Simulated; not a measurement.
# Pd5NiTe, a composed functional: a self-consistent calculation at fixed positions

Program: an electronic-structure code (development build), plane waves with its own PAW datasets. The cell is a known structure type with other elements put in, then strained and with its atoms displaced. It was generated, and needn't be a real material.

## Input

Lengths are in Å, energies in eV and positions fractional. Keys for the starting density, mixing and convergence are left out.

```yaml
crystal:
  lattice:
    - [4.053528, 0.000107, -0.044284]
    - [0.000107, 4.10672, -0.013025]
    - [-0.077778, -0.022876, 7.152166]
  atoms:
    - { symbol: Pd, position: [0.468568, 0.991411, 0.71907] }
    - { symbol: Pd, position: [0.006396, 0.537626, 0.729187] }
    - { symbol: Pd, position: [0.519095, 0.023814, 0.280965] }
    - { symbol: Pd, position: [0.955897, 0.483543, 0.275366] }
    - { symbol: Pd, position: [0.983923, 0.972639, 0.991715] }
    - { symbol: Ni, position: [0.495732, 0.499753, 0.998159] }
    - { symbol: Te, position: [0.978548, 0.008363, 0.482933] }
kpoints:
  mp_grid: { grid: [5, 5, 3], shift: [0.0, 0.5, 0.5] }
magnetization:
  spin_polarized: false
scf:
  occupations: { method: fermi_dirac, width: 0.0181 }
  lower_state_search: "off"
hamiltonian:
  pseudopotentials: { kind: paw }
  xc: { exchange: b88, correlation: lyp }
basis:
  ecutwfc: 420
```

## Result

- Free energy: -47782.4980 eV per cell, -6826.0711 eV per atom (its zero depends on the PAW datasets)
- Energy extrapolated to zero smearing: -47782.4935 eV per cell
- Valence electrons: 124
- k-points at the start of the run: 38
- Spin: not polarised

Electrons near each atom are the smooth valence density's integral over a sphere (radii in Å: Pd 1.40, Ni 1.38, Te 1.40). The spheres may overlap, only waves up to 11 Å⁻¹ are summed, and the values aren't ionic charges.

| Atom | Electrons |
|---|---|
| Pd 1 | 17.35 |
| Pd 2 | 17.35 |
| Pd 3 | 17.53 |
| Pd 4 | 17.47 |
| Pd 5 | 17.24 |
| Ni 6 | 17.28 |
| Te 7 | 14.55 |

Long-wave Fourier components of the smooth valence density, as its integral over the cell times exp(-iG·r), in electrons:

| h k l | d, Å | Re | Im |
|---|---|---|---|
| 0 0 1 | 7.151 | 8.24 | -0.38 |
| 0 1 0 | 4.107 | 10.4 | 2.30 |
| 1 0 0 | 4.053 | 9.89 | 4.77 |
| 0 0 2 | 3.575 | -11.3 | 4.73 |
| 0 1 -1 | 3.571 | -6.39 | 3.10 |
| 1 0 -1 | 3.559 | -19.0 | -0.88 |
| 0 1 1 | 3.551 | -20.7 | 2.57 |
| 1 0 1 | 3.493 | -2.52 | -0.71 |
| 1 -1 0 | 2.885 | -11.2 | -4.87 |
| 1 1 0 | 2.885 | -9.94 | 3.27 |
| 1 0 -2 | 2.711 | 8.05 | -2.78 |
| 0 1 -2 | 2.705 | 4.60 | -0.99 |
| 1 1 -1 | 2.694 | 23.0 | 3.41 |
| 0 1 2 | 2.688 | 8.02 | 2.85 |

This state isn't known to be the ground state.
